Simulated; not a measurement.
# ReBr4, r2SCAN: a self-consistent calculation at fixed positions

Program: an electronic-structure code (development build), plane waves with its own PAW datasets. The system is an isolated atom, molecule or cluster in a periodic box.

## Input

Lengths are in Å, energies in eV and positions fractional. Keys for the starting density, mixing and convergence are left out.

```yaml
crystal:
  lattice:
    - [13.64974, 0.0, 0.0]
    - [0.0, 15.604299, 0.0]
    - [0.0, 0.0, 15.769378]
  atoms:
    - { symbol: Re, position: [0.50354204, 0.495916037, 0.494667004], spin: 2 }
    - { symbol: Br, position: [0.552909829, 0.5606121, 0.646270085] }
    - { symbol: Br, position: [0.591340149, 0.357472066, 0.532267233] }
    - { symbol: Br, position: [0.445803493, 0.431555801, 0.353729915] }
    - { symbol: Br, position: [0.408659851, 0.642527934, 0.465225403] }
kpoints:
  mp_grid: { grid: [1, 1, 1], shift: [0.0, 0.0, 0.0] }
magnetization:
  spin_polarized: true
scf:
  occupations: { method: fermi_dirac }
hamiltonian:
  pseudopotentials: { kind: paw }
  xc: r2scan
basis:
  ecutwfc: 500
```

## Result

- Free energy: -22051.1947 eV per cell, -4410.2389 eV per atom (its zero depends on the PAW datasets)
- Energy extrapolated to zero smearing: -22051.1131 eV per cell
- Valence electrons: 43
- k-points at the start of the run: 1
- Spin: collinear
- Total spin moment of the cell: about 3.0 μB

Electrons near each atom are the smooth valence density's integral over a sphere (radii in Å: Re 1.40, Br 1.40). The spheres may overlap, only waves up to 11 Å⁻¹ are summed, and the values aren't ionic charges. The spin moments are the program's own, from other spheres that don't overlap.

| Atom | Electrons | Spin moment, μB |
|---|---|---|
| Re 1 | 12.96 | 2.31 |
| Br 2 | 5.97 | -0.04 |
| Br 3 | 6.01 | 0.00 |
| Br 4 | 6.00 | -0.01 |
| Br 5 | 5.97 | -0.05 |

Long-wave Fourier components of the smooth valence density, as its integral over the cell times exp(-iG·r), in electrons:

| h k l | d, Å | Re | Im |
|---|---|---|---|
| 0 0 1 | 15.769 | -36.0 | -0.56 |
| 0 1 0 | 15.604 | -35.4 | -0.63 |
| 1 0 0 | 13.650 | -38.3 | 0.25 |
| 0 1 1 | 11.092 | 27.4 | 0.93 |
| 0 1 -1 | 11.092 | 31.4 | 0.12 |
| 1 0 1 | 10.320 | 27.2 | 0.24 |
| 1 0 -1 | 10.320 | 37.0 | -0.79 |
| 1 1 0 | 10.274 | 35.9 | 0.29 |
| 1 -1 0 | 10.274 | 28.2 | -0.89 |
| 1 1 1 | 8.608 | -24.9 | -0.54 |
| 1 1 -1 | 8.608 | -36.9 | 0.14 |
| 1 -1 1 | 8.608 | -20.5 | 0.37 |
| 1 -1 -1 | 8.608 | -24.3 | 1.21 |
| 0 0 2 | 7.885 | 21.3 | 1.05 |

This state isn't known to be the ground state.
